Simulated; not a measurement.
# Ge2Pd2Yb, r2SCAN +U: a self-consistent calculation at fixed positions

Program: an electronic-structure code (development build), plane waves with its own PAW datasets. The cell is a known structure type with other elements put in, at an estimated volume. It was generated, and needn't be a real material.

## Input

Lengths are in Å, energies in eV and positions fractional. Keys for the starting density, mixing and convergence are left out.

```yaml
crystal:
  lattice:
    - [0.0, 4.12873307, 0.0]
    - [4.12873307, 0.0, 0.0]
    - [2.06436653, 2.06436653, -4.91349228]
  atoms:
    - { symbol: Ge, position: [0.369, 0.369, 0.262] }
    - { symbol: Ge, position: [0.631, 0.631, 0.738] }
    - { symbol: Pd, position: [0.25, 0.75, 0.5] }
    - { symbol: Pd, position: [0.75, 0.25, 0.5] }
    - { symbol: Yb, position: [0.0, 0.0, 0.0] }
kpoints:
  mp_grid: { grid: [5, 5, 4], shift: [0.5, 0.5, 0.0] }
magnetization:
  spin_polarized: true
scf:
  occupations: { method: cold, width: 0.1161 }
hamiltonian:
  pseudopotentials: { kind: paw }
  xc: r2scan
  hubbard:
    projectors: atomic
    sites:
      - { species: Pd, l: d, u_eff: 3.48 }
      - { species: Yb, l: f, u_eff: 3.0 }
basis:
  ecutwfc: 500
```

## Result

- Free energy: -36384.9558 eV per cell, -7276.9912 eV per atom (its zero depends on the PAW datasets)
- Energy extrapolated to zero smearing: -36384.9521 eV per cell
- Valence electrons: 88
- k-points at the start of the run: 33
- Spin: collinear, with every site's spin moment under 0.01 μB

Electrons near each atom are the smooth valence density's integral over a sphere (radii in Å: Ge 1.40, Pd 1.40, Yb 1.40). The spheres may overlap, only waves up to 11 Å⁻¹ are summed, and the values aren't ionic charges.

| Atom | Electrons |
|---|---|
| Ge 1 | 13.52 |
| Ge 2 | 13.52 |
| Pd 3 | 17.82 |
| Pd 4 | 17.82 |
| Yb 5 | 22.15 |

Long-wave Fourier components of the smooth valence density, as its integral over the cell times exp(-iG·r), in electrons:

| h k l | d, Å | Re | Im |
|---|---|---|---|
| 0 0 1 | 4.913 | -11.8 | 0.00 |
| 0 1 0 | 3.806 | 3.76 | 0.00 |
| 0 1 1 | 3.806 | 3.76 | 0.00 |
| 1 0 0 | 3.806 | 3.76 | 0.00 |
| 1 0 1 | 3.806 | 3.76 | 0.00 |
| 1 1 1 | 2.920 | 12.3 | 0.00 |
| 1 -1 0 | 2.920 | 12.3 | 0.00 |
| 0 1 2 | 2.566 | 28.6 | 0.00 |
| 1 0 2 | 2.566 | 28.6 | 0.00 |
| 0 1 -1 | 2.566 | 28.6 | 0.00 |
| 1 0 -1 | 2.566 | 28.6 | 0.00 |
| 1 1 0 | 2.510 | 33.2 | 0.00 |
| 1 1 2 | 2.510 | 33.2 | 0.00 |
| 1 -1 1 | 2.510 | 33.2 | 0.00 |

This state isn't known to be the ground state.
